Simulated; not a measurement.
# F6BeNa, a composed functional: a self-consistent calculation at fixed positions

Program: an electronic-structure code (development build), plane waves with its own PAW datasets. The cell is a known structure type with other elements put in, then strained and with its atoms displaced. It was generated, and needn't be a real material.

## Input

Lengths are in Å, energies in eV and positions fractional. Keys for the starting density, mixing and convergence are left out.

```yaml
crystal:
  lattice:
    - [0.023648, 3.988469, 4.106372]
    - [3.949554, 0.097106, 4.032915]
    - [4.06358, 4.029037, -0.01692]
  atoms:
    - { symbol: F, position: [0.770813, 0.234381, 0.210929] }
    - { symbol: F, position: [0.224902, 0.775346, 0.2103] }
    - { symbol: F, position: [0.201659, 0.807214, 0.792792] }
    - { symbol: F, position: [0.796111, 0.215616, 0.778612] }
    - { symbol: F, position: [0.221544, 0.212803, 0.801531] }
    - { symbol: F, position: [0.782225, 0.776701, 0.214564] }
    - { symbol: Be, position: [0.004164, 0.993241, 0.003056] }
    - { symbol: Na, position: [0.493316, 0.508481, 0.500701] }
kpoints:
  mp_grid: { grid: [4, 4, 4], shift: [0.0, 0.5, 0.5] }
magnetization:
  spin_polarized: false
scf:
  occupations: { method: fermi_dirac, width: 0.0334 }
  lower_state_search: "off"
hamiltonian:
  pseudopotentials: { kind: paw }
  xc: { exchange: r2scan, correlation: pbe }
basis:
  ecutwfc: 500
```

## Result

- Free energy: -6434.9794 eV per cell, -804.3724 eV per atom (its zero depends on the PAW datasets)
- Energy extrapolated to zero smearing: -6434.9352 eV per cell
- Valence electrons: 53
- k-points at the start of the run: 32
- Spin: not polarised

Electrons near each atom are the smooth valence density's integral over a sphere (radii in Å: F 0.96, Be 1.31, Na 1.40). The spheres may overlap, only waves up to 11 Å⁻¹ are summed, and the values aren't ionic charges.

| Atom | Electrons |
|---|---|
| F 1 | 6.54 |
| F 2 | 6.58 |
| F 3 | 6.60 |
| F 4 | 6.56 |
| F 5 | 6.54 |
| F 6 | 6.55 |
| Be 7 | 4.28 |
| Na 8 | 8.37 |

Long-wave Fourier components of the smooth valence density, as its integral over the cell times exp(-iG·r), in electrons:

| h k l | d, Å | Re | Im |
|---|---|---|---|
| 0 0 1 | 4.697 | 2.67 | -0.14 |
| 1 1 1 | 4.671 | 1.31 | -0.14 |
| 1 0 0 | 4.631 | 1.24 | -0.31 |
| 0 1 0 | 4.520 | 1.02 | 0.23 |
| 1 1 0 | 4.077 | 21.3 | -1.31 |
| 0 1 1 | 3.992 | 21.7 | 1.71 |
| 1 0 1 | 3.958 | 21.2 | 0.73 |
| 1 0 -1 | 2.885 | -1.34 | -2.08 |
| 1 1 2 | 2.861 | -1.22 | -0.64 |
| 2 1 1 | 2.861 | -1.91 | 1.54 |
| 1 2 1 | 2.821 | -1.64 | 1.53 |
| 0 1 -1 | 2.819 | -1.63 | -2.25 |
| 1 -1 0 | 2.763 | -1.45 | -1.01 |
| 2 1 0 | 2.464 | -6.72 | -0.45 |

This state isn't known to be the ground state.
